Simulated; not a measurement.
# Ru2Sb4, PBE: a self-consistent calculation at fixed positions

Program: an electronic-structure code (development build), plane waves with its own PAW datasets. The cell is a known structure type with other elements put in, at an estimated volume. It was generated, and needn't be a real material.

## Input

Lengths are in Å, energies in eV and positions fractional. Keys for the starting density, mixing and convergence are left out.

```yaml
crystal:
  lattice:
    - [5.958266, 0.0, 0.0]
    - [0.0, 6.718841, 0.0]
    - [0.0, 0.0, 3.215282]
  atoms:
    - { symbol: Ru, position: [0.0, 0.0, 0.0] }
    - { symbol: Ru, position: [0.5, 0.5, 0.5] }
    - { symbol: Sb, position: [0.18045, 0.35889, 0.0] }
    - { symbol: Sb, position: [0.81955, 0.64111, 0.0] }
    - { symbol: Sb, position: [0.68045, 0.14111, 0.5] }
    - { symbol: Sb, position: [0.31955, 0.85889, 0.5] }
kpoints:
  mp_grid: { grid: [3, 3, 6], shift: [0.0, 0.0, 0.5] }
magnetization:
  spin_polarized: false
scf:
  occupations: { method: fermi_dirac }
  lower_state_search: "off"
hamiltonian:
  pseudopotentials: { kind: paw }
  xc: pbe
basis:
  ecutwfc: 420
```

## Result

- Free energy: -37696.6628 eV per cell, -6282.7771 eV per atom (its zero depends on the PAW datasets)
- Energy extrapolated to zero smearing: -37696.6480 eV per cell
- Valence electrons: 92
- k-points at the start of the run: 12
- Spin: not polarised

Electrons near each atom are the smooth valence density's integral over a sphere (radii in Å: Ru 1.40, Sb 1.40). The spheres may overlap, only waves up to 11 Å⁻¹ are summed, and the values aren't ionic charges.

| Atom | Electrons |
|---|---|
| Ru 1 | 15.29 |
| Ru 2 | 15.29 |
| Sb 3 | 13.22 |
| Sb 4 | 13.22 |
| Sb 5 | 13.22 |
| Sb 6 | 13.22 |

Long-wave Fourier components of the smooth valence density, as its integral over the cell times exp(-iG·r), in electrons:

| h k l | d, Å | Re | Im |
|---|---|---|---|
| 1 1 0 | 4.458 | 13.0 | 0.00 |
| 1 -1 0 | 4.458 | 13.0 | 0.00 |
| 0 2 0 | 3.359 | 13.5 | 0.00 |
| 2 0 0 | 2.979 | -3.39 | 0.00 |
| 1 2 0 | 2.926 | 30.6 | 0.00 |
| 1 -2 0 | 2.926 | -30.6 | 0.00 |
| 0 1 1 | 2.900 | -3.02 | 0.00 |
| 0 1 -1 | 2.900 | -3.02 | 0.00 |
| 1 0 1 | 2.830 | 32.8 | 0.00 |
| 1 0 -1 | 2.830 | 32.8 | 0.00 |
| 2 1 0 | 2.723 | -19.4 | 0.00 |
| 2 -1 0 | 2.723 | 19.4 | 0.00 |
| 1 1 1 | 2.608 | -21.9 | 0.00 |
| 1 1 -1 | 2.608 | -21.9 | 0.00 |

This state isn't known to be the ground state.
